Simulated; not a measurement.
# Tb2Bi2, PBE: a self-consistent calculation at fixed positions

Program: an electronic-structure code (development build), plane waves with its own PAW datasets. The cell is strained, with displaced atoms. It was generated, and needn't be a real material.

## Input

Lengths are in Å, energies in eV and positions fractional. Keys for the starting density, mixing and convergence are left out.

```yaml
crystal:
  lattice:
    - [-3.115168, -0.036411, 3.279533]
    - [3.042398, 0.04371, 3.206762]
    - [0.080121, 6.543371, 0.007299]
  atoms:
    - { symbol: Tb, position: [0.979061, 0.014197, 0.989934] }
    - { symbol: Tb, position: [0.519049, 0.465929, 0.516577] }
    - { symbol: Bi, position: [0.978245, 0.977528, 0.488222] }
    - { symbol: Bi, position: [0.57109, 0.52171, 0.037357] }
kpoints:
  mp_grid: { grid: [4, 4, 3], shift: [0.5, 0.0, 0.5] }
magnetization:
  spin_polarized: false
scf:
  occupations: { method: fermi_dirac }
  lower_state_search: "off"
hamiltonian:
  pseudopotentials: { kind: paw }
  xc: pbe
basis:
  ecutwfc: 420
```

## Result

- Free energy: -44673.2115 eV per cell, -11168.3029 eV per atom (its zero depends on the PAW datasets)
- Energy extrapolated to zero smearing: -44672.3733 eV per cell
- Valence electrons: 68
- k-points at the start of the run: 24
- Spin: not polarised

Electrons near each atom are the smooth valence density's integral over a sphere (radii in Å: Tb 1.40, Bi 1.40). The spheres may overlap, only waves up to 11 Å⁻¹ are summed, and the values aren't ionic charges.

| Atom | Electrons |
|---|---|
| Tb 1 | 16.87 |
| Tb 2 | 16.83 |
| Bi 3 | 13.04 |
| Bi 4 | 13.06 |

Long-wave Fourier components of the smooth valence density, as its integral over the cell times exp(-iG·r), in electrons:

| h k l | d, Å | Re | Im |
|---|---|---|---|
| 0 0 1 | 6.542 | -0.26 | -1.19 |
| 1 0 0 | 4.517 | 0.97 | 10.1 |
| 0 1 0 | 4.414 | 0.28 | -1.38 |
| 1 0 -1 | 3.746 | 7.56 | 2.16 |
| 0 1 1 | 3.693 | 8.12 | 2.57 |
| 1 0 1 | 3.688 | 9.10 | 3.72 |
| 0 1 -1 | 3.625 | 6.61 | 0.55 |
| 0 0 2 | 3.271 | 40.7 | -3.65 |
| 1 1 0 | 3.243 | 39.9 | -0.70 |
| 1 -1 0 | 3.078 | 38.5 | -3.79 |
| 1 1 1 | 2.908 | -2.01 | -6.88 |
| 1 1 -1 | 2.902 | -0.10 | -6.59 |
| 1 -1 -1 | 2.812 | 0.15 | 4.26 |
| 1 -1 1 | 2.758 | -0.42 | 3.46 |

This state isn't known to be the ground state.
